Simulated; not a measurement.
# Ag6Se4Rb2, r2SCAN: a self-consistent calculation at fixed positions

Program: an electronic-structure code (development build), plane waves with its own PAW datasets. The cell is strained, with displaced atoms. It was generated, and needn't be a real material.

## Input

Lengths are in Å, energies in eV and positions fractional. Keys for the starting density, mixing and convergence are left out.

```yaml
crystal:
  lattice:
    - [0.014796, 4.46703, 0.00088]
    - [8.435639, -2.205558, 0.068335]
    - [3.57313, 0.010437, -8.072932]
  atoms:
    - { symbol: Ag, position: [0.07485, 0.098348, 0.617833] }
    - { symbol: Ag, position: [0.912329, 0.876606, 0.401969] }
    - { symbol: Se, position: [0.515278, 0.017828, 0.818903] }
    - { symbol: Se, position: [0.489099, 0.964967, 0.233694] }
    - { symbol: Ag, position: [0.585205, 0.186484, 0.338048] }
    - { symbol: Ag, position: [0.393183, 0.814277, 0.662897] }
    - { symbol: Ag, position: [0.71202, 0.394155, 0.560182] }
    - { symbol: Ag, position: [0.330578, 0.632777, 0.42167] }
    - { symbol: Se, position: [0.174547, 0.390423, 0.305372] }
    - { symbol: Se, position: [0.826606, 0.585827, 0.699197] }
    - { symbol: Rb, position: [0.163701, 0.279074, 0.936982] }
    - { symbol: Rb, position: [0.846296, 0.724314, 0.032405] }
kpoints:
  mp_grid: { grid: [4, 3, 3], shift: [0.0, 0.5, 0.0] }
magnetization:
  spin_polarized: false
scf:
  occupations: { method: cold, width: 0.0909 }
  lower_state_search: "off"
hamiltonian:
  pseudopotentials: { kind: paw }
  xc: r2scan
basis:
  ecutwfc: 500
```

## Result

- Free energy: -74097.6672 eV per cell, -6174.8056 eV per atom (its zero depends on the PAW datasets)
- Energy extrapolated to zero smearing: -74097.6672 eV per cell
- Valence electrons: 196
- k-points at the start of the run: 19
- Spin: not polarised

Electrons near each atom are the smooth valence density's integral over a sphere (radii in Å: Ag 1.40, Se 1.40, Rb 1.40). The spheres may overlap, only waves up to 11 Å⁻¹ are summed, and the values aren't ionic charges.

| Atom | Electrons |
|---|---|
| Ag 1 | 17.94 |
| Ag 2 | 18.07 |
| Se 3 | 15.02 |
| Se 4 | 15.18 |
| Ag 5 | 18.08 |
| Ag 6 | 17.99 |
| Ag 7 | 18.05 |
| Ag 8 | 18.04 |
| Se 9 | 14.99 |
| Se 10 | 15.09 |
| Rb 11 | 7.46 |
| Rb 12 | 7.47 |

Long-wave Fourier components of the smooth valence density, as its integral over the cell times exp(-iG·r), in electrons:

| h k l | d, Å | Re | Im |
|---|---|---|---|
| 0 0 1 | 8.102 | -65.7 | 0.24 |
| 0 1 0 | 7.748 | 17.6 | 4.10 |
| 0 1 1 | 7.210 | -2.01 | -2.54 |
| 0 1 -1 | 4.738 | 17.8 | -3.01 |
| 0 1 2 | 4.373 | -13.3 | 7.23 |
| 1 0 0 | 4.299 | -17.3 | 0.96 |
| 1 -1 0 | 4.285 | -20.9 | -1.09 |
| 0 2 1 | 4.205 | 15.4 | 4.19 |
| 0 0 2 | 4.051 | -20.1 | 11.0 |
| 1 0 1 | 3.983 | -11.1 | 4.69 |
| 1 -1 -1 | 3.973 | -18.1 | 1.27 |
| 0 2 0 | 3.874 | 8.65 | 4.56 |
| 1 0 -1 | 3.636 | 5.89 | -7.71 |
| 1 -1 1 | 3.626 | 17.7 | 2.02 |

This state isn't known to be the ground state.
